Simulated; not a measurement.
# Tl2InLa, a composed functional: a self-consistent calculation at fixed positions

Program: an electronic-structure code (development build), plane waves with its own PAW datasets. The cell is a known structure type with other elements put in, then strained and with its atoms displaced. It was generated, and needn't be a real material.

## Input

Lengths are in Å, energies in eV and positions fractional. Keys for the starting density, mixing and convergence are left out.

```yaml
crystal:
  lattice:
    - [-0.034742, 3.659185, 3.807052]
    - [3.865267, -0.100587, 3.872896]
    - [3.849079, 3.708842, -0.084399]
  atoms:
    - { symbol: Tl, position: [0.207582, 0.299352, 0.297796] }
    - { symbol: Tl, position: [0.796278, 0.717282, 0.766809] }
    - { symbol: In, position: [0.948854, 0.077267, 0.960428] }
    - { symbol: La, position: [0.534426, 0.537186, 0.55071] }
kpoints:
  mp_grid: { grid: [4, 4, 4], shift: [0.0, 0.0, 0.5] }
magnetization:
  spin_polarized: false
scf:
  occupations: { method: fermi_dirac, width: 0.0373 }
  lower_state_search: "off"
hamiltonian:
  pseudopotentials: { kind: paw }
  xc:
    exchange: { pbe: { weight: 1.0, kappa: 0.956, mu: 0.1105 } }
    correlation: pbesol
basis:
  ecutwfc: 420
```

## Result

- Free energy: -34210.8723 eV per cell, -8552.7181 eV per atom (its zero depends on the PAW datasets)
- Energy extrapolated to zero smearing: -34210.8681 eV per cell
- Valence electrons: 50
- k-points at the start of the run: 32
- Spin: not polarised

Electrons near each atom are the smooth valence density's integral over a sphere (radii in Å: Tl 1.40, In 1.40, La 1.40). The spheres may overlap, only waves up to 11 Å⁻¹ are summed, and the values aren't ionic charges.

| Atom | Electrons |
|---|---|
| Tl 1 | 11.39 |
| Tl 2 | 11.43 |
| In 3 | 11.46 |
| La 4 | 8.30 |

Long-wave Fourier components of the smooth valence density, as its integral over the cell times exp(-iG·r), in electrons:

| h k l | d, Å | Re | Im |
|---|---|---|---|
| 0 1 0 | 4.492 | -2.56 | -2.82 |
| 0 0 1 | 4.466 | 1.51 | 4.90 |
| 1 0 0 | 4.388 | 8.16 | 4.47 |
| 1 1 1 | 4.335 | 6.55 | 4.96 |
| 1 1 0 | 3.880 | -3.21 | -2.89 |
| 0 1 1 | 3.874 | -2.05 | -1.04 |
| 1 0 1 | 3.732 | -4.17 | 5.50 |
| 1 0 -1 | 2.749 | 21.6 | 3.03 |
| 0 1 -1 | 2.744 | 20.6 | -2.51 |
| 1 2 1 | 2.734 | 19.2 | -9.20 |
| 1 -1 0 | 2.706 | 18.4 | 5.39 |
| 1 1 2 | 2.670 | 18.3 | -5.92 |
| 2 1 1 | 2.638 | 18.8 | -3.04 |
| 1 1 -1 | 2.357 | 4.10 | -1.87 |

This state isn't known to be the ground state.
